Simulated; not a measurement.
# Rh3, PBE: a self-consistent calculation at fixed positions

Program: an electronic-structure code (development build), plane waves with its own PAW datasets. The cell is a crystal's, with a point defect. It was generated, and needn't be a real material.

## Input

Lengths are in Å, energies in eV and positions fractional. Keys for the starting density, mixing and convergence are left out.

```yaml
crystal:
  lattice:
    - [4.158121, 4.5e-05, -5.1e-05]
    - [4.5e-05, 4.155809, 0.000278]
    - [-5.1e-05, 0.000278, 4.157631]
  atoms:
    - { symbol: Rh, position: [0.967526, 0.505009, 0.488181], spin: 1.0 }
    - { symbol: Rh, position: [0.473327, 0.987228, 0.509939], spin: 1.0 }
    - { symbol: Rh, position: [0.491432, 0.505254, 0.008573], spin: 1.0 }
kpoints:
  mp_grid: { grid: [4, 4, 4], shift: [0.5, 0.5, 0.5] }
magnetization:
  spin_polarized: true
scf:
  occupations: { method: fermi_dirac, width: 0.0392 }
hamiltonian:
  pseudopotentials: { kind: paw }
  xc: pbe
basis:
  ecutwfc: 420
```

## Result

- Free energy: -19204.1439 eV per cell, -6401.3813 eV per atom (its zero depends on the PAW datasets)
- Energy extrapolated to zero smearing: -19204.1223 eV per cell
- Valence electrons: 51
- k-points at the start of the run: 32
- Spin: collinear
- Total spin moment of the cell: about 2.0 μB

Electrons near each atom are the smooth valence density's integral over a sphere (radii in Å: Rh 1.40). The spheres may overlap, only waves up to 11 Å⁻¹ are summed, and the values aren't ionic charges. The spin moments are the program's own, from other spheres that don't overlap.

| Atom | Electrons | Spin moment, μB |
|---|---|---|
| Rh 1 | 15.76 | 0.67 |
| Rh 2 | 15.76 | 0.67 |
| Rh 3 | 15.76 | 0.68 |

Long-wave Fourier components of the smooth valence density, as its integral over the cell times exp(-iG·r), in electrons:

| h k l | d, Å | Re | Im |
|---|---|---|---|
| 1 0 0 | 4.158 | -13.1 | -0.21 |
| 0 0 1 | 4.158 | -13.0 | -0.87 |
| 0 1 0 | 4.156 | -13.1 | 1.92 |
| 1 0 -1 | 2.940 | -10.5 | -0.10 |
| 1 0 1 | 2.940 | -10.0 | -1.77 |
| 1 1 0 | 2.939 | -9.91 | -4.16 |
| 0 1 1 | 2.939 | -10.4 | 1.16 |
| 1 -1 0 | 2.939 | -10.1 | -2.44 |
| 0 1 -1 | 2.939 | -10.3 | -2.83 |
| 1 -1 -1 | 2.400 | 25.3 | 3.84 |
| 1 1 1 | 2.400 | 25.2 | 3.37 |
| 1 1 -1 | 2.400 | 25.1 | 4.07 |
| 1 -1 1 | 2.400 | 25.2 | 3.10 |
| 2 0 0 | 2.079 | 20.3 | 5.93 |

This state isn't known to be the ground state.
